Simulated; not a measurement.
# Lu2Co2SiC, r2SCAN: a self-consistent calculation at fixed positions

Program: an electronic-structure code (development build), plane waves with its own PAW datasets. The cell is a known structure type with other elements put in, at an estimated volume. It was generated, and needn't be a real material.

## Input

Lengths are in Å, energies in eV and positions fractional. Keys for the starting density, mixing and convergence are left out.

```yaml
crystal:
  lattice:
    - [-1.945894, 2.968549, 4.36996]
    - [3.891787, 0.0, 0.0]
    - [1.945894, 2.968549, -4.36996]
  atoms:
    - { symbol: Lu, position: [0.30991, 0.80991, 0.69009] }
    - { symbol: Lu, position: [0.69009, 0.19009, 0.30991] }
    - { symbol: Co, position: [0.7956, 0.5, 0.7956] }
    - { symbol: Co, position: [0.2044, 0.5, 0.2044] }
    - { symbol: Si, position: [0.0, 0.0, 0.0] }
    - { symbol: C, position: [0.5, 0.5, 0.5] }
kpoints:
  mp_grid: { grid: [4, 5, 4], shift: [0.0, 0.5, 0.0] }
magnetization:
  spin_polarized: false
scf:
  occupations: { method: fermi_dirac }
  lower_state_search: "off"
hamiltonian:
  pseudopotentials: { kind: paw }
  xc: r2scan
basis:
  ecutwfc: 500
```

## Result

- Free energy: -40644.1178 eV per cell, -6774.0196 eV per atom (its zero depends on the PAW datasets)
- Energy extrapolated to zero smearing: -40644.0469 eV per cell
- Valence electrons: 92
- k-points at the start of the run: 27
- Spin: not polarised

Electrons near each atom are the smooth valence density's integral over a sphere (radii in Å: Lu 1.40, Co 1.39, Si 1.40, C 1.06). The spheres may overlap, only waves up to 11 Å⁻¹ are summed, and the values aren't ionic charges.

| Atom | Electrons |
|---|---|
| Lu 1 | 22.80 |
| Lu 2 | 22.80 |
| Co 3 | 17.47 |
| Co 4 | 17.47 |
| Si 5 | 3.59 |
| C 6 | 4.06 |

Long-wave Fourier components of the smooth valence density, as its integral over the cell times exp(-iG·r), in electrons:

| h k l | d, Å | Re | Im |
|---|---|---|---|
| 0 0 1 | 4.911 | -7.80 | 0.00 |
| 1 0 0 | 4.911 | -7.80 | 0.00 |
| 1 0 -1 | 4.370 | 5.04 | 0.00 |
| 0 1 0 | 3.555 | -14.8 | 0.00 |
| 1 -1 -1 | 3.555 | -14.8 | 0.00 |
| 0 1 1 | 3.255 | -39.4 | 0.00 |
| 1 -1 0 | 3.255 | -39.4 | 0.00 |
| 1 0 1 | 2.969 | 16.3 | 0.00 |
| 1 0 -2 | 2.615 | 33.7 | 0.00 |
| 2 0 -1 | 2.615 | 33.7 | 0.00 |
| 0 1 -1 | 2.610 | 19.0 | 0.00 |
| 1 1 0 | 2.610 | 19.0 | 0.00 |
| 1 -1 -2 | 2.610 | 19.0 | 0.00 |
| 2 -1 -1 | 2.610 | 19.0 | 0.00 |

This state isn't known to be the ground state.
